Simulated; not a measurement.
# Gd2O2, PBE: a self-consistent calculation at fixed positions

Program: an electronic-structure code (development build), plane waves with its own PAW datasets. The cell is strained, with displaced atoms. It was generated, and needn't be a real material.

## Input

Lengths are in Å, energies in eV and positions fractional. Keys for the starting density, mixing and convergence are left out.

```yaml
crystal:
  lattice:
    - [-2.702756, -0.014255, 2.618335]
    - [2.7749, 0.052062, 2.690479]
    - [0.066317, 5.540708, 0.037807]
  atoms:
    - { symbol: Gd, position: [0.012703, 0.028667, 0.998499] }
    - { symbol: Gd, position: [0.499383, 0.480898, 0.496675] }
    - { symbol: O, position: [0.97004, 0.511902, 0.241906] }
    - { symbol: O, position: [0.489263, 0.01082, 0.759375] }
kpoints:
  mp_grid: { grid: [5, 5, 3], shift: [0.5, 0.5, 0.5] }
magnetization:
  spin_polarized: false
scf:
  occupations: { method: fermi_dirac }
  lower_state_search: "off"
hamiltonian:
  pseudopotentials: { kind: paw }
  xc: pbe
basis:
  ecutwfc: 420
```

## Result

- Free energy: -19791.6176 eV per cell, -4947.9044 eV per atom (its zero depends on the PAW datasets)
- Energy extrapolated to zero smearing: -19790.8229 eV per cell
- Valence electrons: 48
- k-points at the start of the run: 38
- Spin: not polarised

Electrons near each atom are the smooth valence density's integral over a sphere (radii in Å: Gd 1.40, O 0.95). The spheres may overlap, only waves up to 11 Å⁻¹ are summed, and the values aren't ionic charges.

| Atom | Electrons |
|---|---|
| Gd 1 | 15.96 |
| Gd 2 | 15.92 |
| O 3 | 5.65 |
| O 4 | 5.65 |

Long-wave Fourier components of the smooth valence density, as its integral over the cell times exp(-iG·r), in electrons:

| h k l | d, Å | Re | Im |
|---|---|---|---|
| 0 0 1 | 5.539 | 0.63 | -0.18 |
| 0 1 0 | 3.862 | -0.10 | -3.76 |
| 1 0 0 | 3.761 | -0.12 | -0.43 |
| 0 1 1 | 3.208 | 22.8 | 9.11 |
| 0 1 -1 | 3.129 | 21.1 | -10.3 |
| 1 0 -1 | 3.122 | 20.6 | 8.09 |
| 1 0 1 | 3.102 | 22.9 | -9.64 |
| 0 0 2 | 2.770 | 11.2 | 0.66 |
| 1 -1 0 | 2.737 | 11.1 | -1.83 |
| 1 1 0 | 2.654 | 10.3 | -1.73 |
| 1 -1 -1 | 2.478 | 0.09 | 2.02 |
| 1 -1 1 | 2.431 | -0.90 | 1.59 |
| 1 1 1 | 2.406 | -1.04 | -3.41 |
| 1 1 -1 | 2.381 | -0.24 | -3.13 |

This state isn't known to be the ground state.
